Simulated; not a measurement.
# Na2Sc2Te4Ga3Sb3, r2SCAN: a self-consistent calculation at fixed positions

Program: an electronic-structure code (development build), plane waves with its own PAW datasets. The cell is a stack of two films. It was generated, and needn't be a real material.

## Input

Lengths are in Å, energies in eV and positions fractional. Keys for the starting density, mixing and convergence are left out.

```yaml
crystal:
  lattice:
    - [4.167957, -0.003683, 0.015034]
    - [-2.087168, 3.673324, 0.010952]
    - [0.091841, 0.130277, 25.508526]
  atoms:
    - { symbol: Na, position: [0.021627, 0.646043, 0.116144] }
    - { symbol: Na, position: [0.643798, 0.92189, 0.392137] }
    - { symbol: Sc, position: [0.315978, 0.280406, 0.245042] }
    - { symbol: Sc, position: [0.01313, 0.58782, 0.521916] }
    - { symbol: Te, position: [0.388015, 0.303749, 0.025425] }
    - { symbol: Te, position: [0.955568, 0.634833, 0.305737] }
    - { symbol: Te, position: [0.706055, 0.987761, 0.190324] }
    - { symbol: Te, position: [0.327478, 0.23039, 0.482083] }
    - { symbol: Ga, position: [0.552748, 0.660711, 0.705288] }
    - { symbol: Ga, position: [0.192184, 0.025687, 0.838958] }
    - { symbol: Ga, position: [0.93159, 0.32496, 0.975276] }
    - { symbol: Sb, position: [0.570678, 0.649726, 0.591968] }
    - { symbol: Sb, position: [0.237993, 0.984642, 0.738647] }
    - { symbol: Sb, position: [0.89657, 0.282214, 0.873581] }
kpoints:
  mp_grid: { grid: [5, 5, 1], shift: [0.0, 0.0, 0.5] }
magnetization:
  spin_polarized: false
scf:
  occupations: { method: fermi_dirac, width: 0.0116 }
  lower_state_search: "off"
hamiltonian:
  pseudopotentials: { kind: paw }
  xc: r2scan
basis:
  ecutwfc: 500
```

## Result

- Free energy: -66112.3873 eV per cell, -4722.3134 eV per atom (its zero depends on the PAW datasets)
- Energy extrapolated to zero smearing: -66112.3861 eV per cell
- Valence electrons: 188
- k-points at the start of the run: 13
- Spin: not polarised

Electrons near each atom are the smooth valence density's integral over a sphere (radii in Å: Na 1.40, Sc 1.40, Te 1.40, Ga 1.40, Sb 1.40). The spheres may overlap, only waves up to 11 Å⁻¹ are summed, and the values aren't ionic charges.

| Atom | Electrons |
|---|---|
| Na 1 | 8.25 |
| Na 2 | 8.19 |
| Sc 3 | 9.58 |
| Sc 4 | 9.82 |
| Te 5 | 14.30 |
| Te 6 | 14.29 |
| Te 7 | 14.37 |
| Te 8 | 14.44 |
| Ga 9 | 12.13 |
| Ga 10 | 12.38 |
| Ga 11 | 12.19 |
| Sb 12 | 13.12 |
| Sb 13 | 13.35 |
| Sb 14 | 13.43 |

Long-wave Fourier components of the smooth valence density, as its integral over the cell times exp(-iG·r), in electrons:

| h k l | d, Å | Re | Im |
|---|---|---|---|
| 0 0 1 | 25.507 | 2.41 | 4.01 |
| 0 0 2 | 12.754 | -3.89 | 1.97 |
| 0 0 3 | 8.502 | -9.55 | 9.97 |
| 0 0 4 | 6.377 | 27.1 | -2.57 |
| 0 0 5 | 5.101 | -6.86 | -2.74 |
| 0 0 6 | 4.251 | 18.2 | -24.1 |
| 0 1 0 | 3.671 | -2.11 | -9.21 |
| 0 0 7 | 3.644 | 35.3 | -13.2 |
| 0 1 1 | 3.639 | 4.92 | -25.9 |
| 0 1 -1 | 3.629 | 4.63 | -34.7 |
| 1 -1 0 | 3.627 | 11.8 | -8.74 |
| 1 0 0 | 3.622 | 3.95 | -7.33 |
| 1 -1 1 | 3.592 | -12.8 | 13.0 |
| 1 0 1 | 3.591 | 34.4 | -5.90 |

This state isn't known to be the ground state.
